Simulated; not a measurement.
# P2Li2S8Zn2, a composed functional: a self-consistent calculation at fixed positions

Program: an electronic-structure code (development build), plane waves with its own PAW datasets. The cell is disordered. It was generated, and needn't be a real material.

## Input

Lengths are in Å, energies in eV and positions fractional. Keys for the starting density, mixing and convergence are left out.

```yaml
crystal:
  lattice:
    - [6.736901, 0.135012, -1.230802]
    - [-0.846651, 6.486877, -0.096108]
    - [0.128552, 0.513829, 7.143751]
  atoms:
    - { symbol: P, position: [0.015976, 0.6833, 0.926624] }
    - { symbol: P, position: [0.980029, 0.106361, 0.055104] }
    - { symbol: Li, position: [0.7016, 0.356866, 0.817291] }
    - { symbol: Li, position: [0.307645, 0.860055, 0.710237] }
    - { symbol: S, position: [0.525494, 0.676878, 0.045411] }
    - { symbol: S, position: [0.483803, 0.109165, 0.07611] }
    - { symbol: S, position: [0.993987, 0.511374, 0.58887] }
    - { symbol: S, position: [0.73436, 0.927191, 0.748137] }
    - { symbol: S, position: [0.59325, 0.471905, 0.417092] }
    - { symbol: S, position: [0.356217, 0.823058, 0.326452] }
    - { symbol: S, position: [0.290415, 0.384063, 0.834366] }
    - { symbol: S, position: [0.225203, 0.439166, 0.197458] }
    - { symbol: Zn, position: [0.017456, 0.117927, 0.466878] }
    - { symbol: Zn, position: [0.899468, 0.73565, 0.268984] }
kpoints:
  mp_grid: { grid: [3, 3, 3], shift: [0.5, 0.5, 0.5] }
magnetization:
  spin_polarized: false
scf:
  occupations: { method: cold, width: 0.0664 }
  lower_state_search: "off"
hamiltonian:
  pseudopotentials: { kind: paw }
  xc: { exchange: rpbe, correlation: pbe }
basis:
  ecutwfc: 420
```

## Result

- Free energy: -15814.2452 eV per cell, -1129.5889 eV per atom (its zero depends on the PAW datasets)
- Energy extrapolated to zero smearing: -15814.2442 eV per cell
- Valence electrons: 88
- k-points at the start of the run: 14
- Spin: not polarised

Electrons near each atom are the smooth valence density's integral over a sphere (radii in Å: P 1.39, Li 1.40, S 1.32, Zn 1.40). The spheres may overlap, only waves up to 11 Å⁻¹ are summed, and the values aren't ionic charges.

| Atom | Electrons |
|---|---|
| P 1 | 3.96 |
| P 2 | 3.86 |
| Li 3 | 2.38 |
| Li 4 | 2.35 |
| S 5 | 4.92 |
| S 6 | 4.90 |
| S 7 | 5.05 |
| S 8 | 4.99 |
| S 9 | 4.93 |
| S 10 | 4.94 |
| S 11 | 4.98 |
| S 12 | 4.97 |
| Zn 13 | 10.76 |
| Zn 14 | 10.82 |

Long-wave Fourier components of the smooth valence density, as the integral over the cell of the density times exp(-iG·r), in electrons:

| h k l | d, Å | Re | Im |
|---|---|---|---|
| 0 0 1 | 7.066 | -1.66 | -11.4 |
| 1 0 0 | 6.729 | 12.6 | -0.05 |
| 0 1 0 | 6.502 | -1.30 | 6.94 |
| 1 0 -1 | 5.302 | -11.8 | 1.21 |
| 1 -1 0 | 4.923 | 10.9 | 2.73 |
| 0 1 1 | 4.878 | 6.07 | 3.02 |
| 0 1 -1 | 4.696 | -10.4 | 3.02 |
| 1 0 1 | 4.533 | -12.6 | -5.73 |
| 1 1 0 | 4.463 | -2.11 | 2.47 |
| 1 -1 -1 | 4.340 | 2.50 | 6.73 |
| 1 1 -1 | 3.912 | -6.72 | 9.95 |
| 1 -1 1 | 3.793 | -9.34 | -7.40 |
| 1 1 1 | 3.648 | -6.74 | 11.5 |
| 0 0 2 | 3.533 | -1.93 | 5.61 |

This state isn't known to be the ground state.
